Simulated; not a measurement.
# ZnLa, r2SCAN: a self-consistent calculation at fixed positions

Program: an electronic-structure code (development build), plane waves with its own PAW datasets. The cell matches entry 1538183 of the Crystallography Open Database, at 0.963 times its volume per atom.

## Input

Lengths are in Å, energies in eV and positions fractional. Keys for the starting density, mixing and convergence are left out.

```yaml
crystal:
  lattice:
    - [3.712199, 0.0, 0.0]
    - [0.0, 3.712199, 0.0]
    - [0.0, 0.0, 3.712199]
  atoms:
    - { symbol: Zn, position: [0.0, 0.0, 0.0] }
    - { symbol: La, position: [0.5, 0.5, 0.5] }
kpoints:
  mp_grid: { grid: [5, 5, 5], shift: [0.0, 0.0, 0.0] }
magnetization:
  spin_polarized: false
scf:
  occupations: { method: fermi_dirac, width: 0.0149 }
  lower_state_search: "off"
hamiltonian:
  pseudopotentials: { kind: paw }
  xc: r2scan
basis:
  ecutwfc: 500
```

## Result

- Free energy: -9591.0309 eV per cell, -4795.5154 eV per atom (its zero depends on the PAW datasets)
- Energy extrapolated to zero smearing: -9591.0294 eV per cell
- Valence electrons: 23
- k-points at the start of the run: 10
- Spin: not polarised

Electrons near each atom are the smooth valence density's integral over a sphere (radii in Å: Zn 1.40, La 1.40). The spheres may overlap, only waves up to 11 Å⁻¹ are summed, and the values aren't ionic charges.

| Atom | Electrons |
|---|---|
| Zn 1 | 11.28 |
| La 2 | 8.26 |

Long-wave Fourier components of the smooth valence density, as its integral over the cell times exp(-iG·r), in electrons:

| h k l | d, Å | Re | Im |
|---|---|---|---|
| 0 0 1 | 3.712 | 4.02 | 0.00 |
| 0 1 0 | 3.712 | 4.02 | 0.00 |
| 1 0 0 | 3.712 | 4.02 | 0.00 |
| 0 1 1 | 2.625 | 10.8 | 0.00 |
| 0 1 -1 | 2.625 | 10.8 | 0.00 |
| 1 0 1 | 2.625 | 10.8 | 0.00 |
| 1 0 -1 | 2.625 | 10.8 | 0.00 |
| 1 1 0 | 2.625 | 10.8 | 0.00 |
| 1 -1 0 | 2.625 | 10.8 | 0.00 |
| 1 1 1 | 2.143 | 4.80 | 0.00 |
| 1 1 -1 | 2.143 | 4.80 | 0.00 |
| 1 -1 1 | 2.143 | 4.80 | 0.00 |
| 1 -1 -1 | 2.143 | 4.80 | 0.00 |
| 0 0 2 | 1.856 | 6.98 | 0.00 |

This state isn't known to be the ground state.
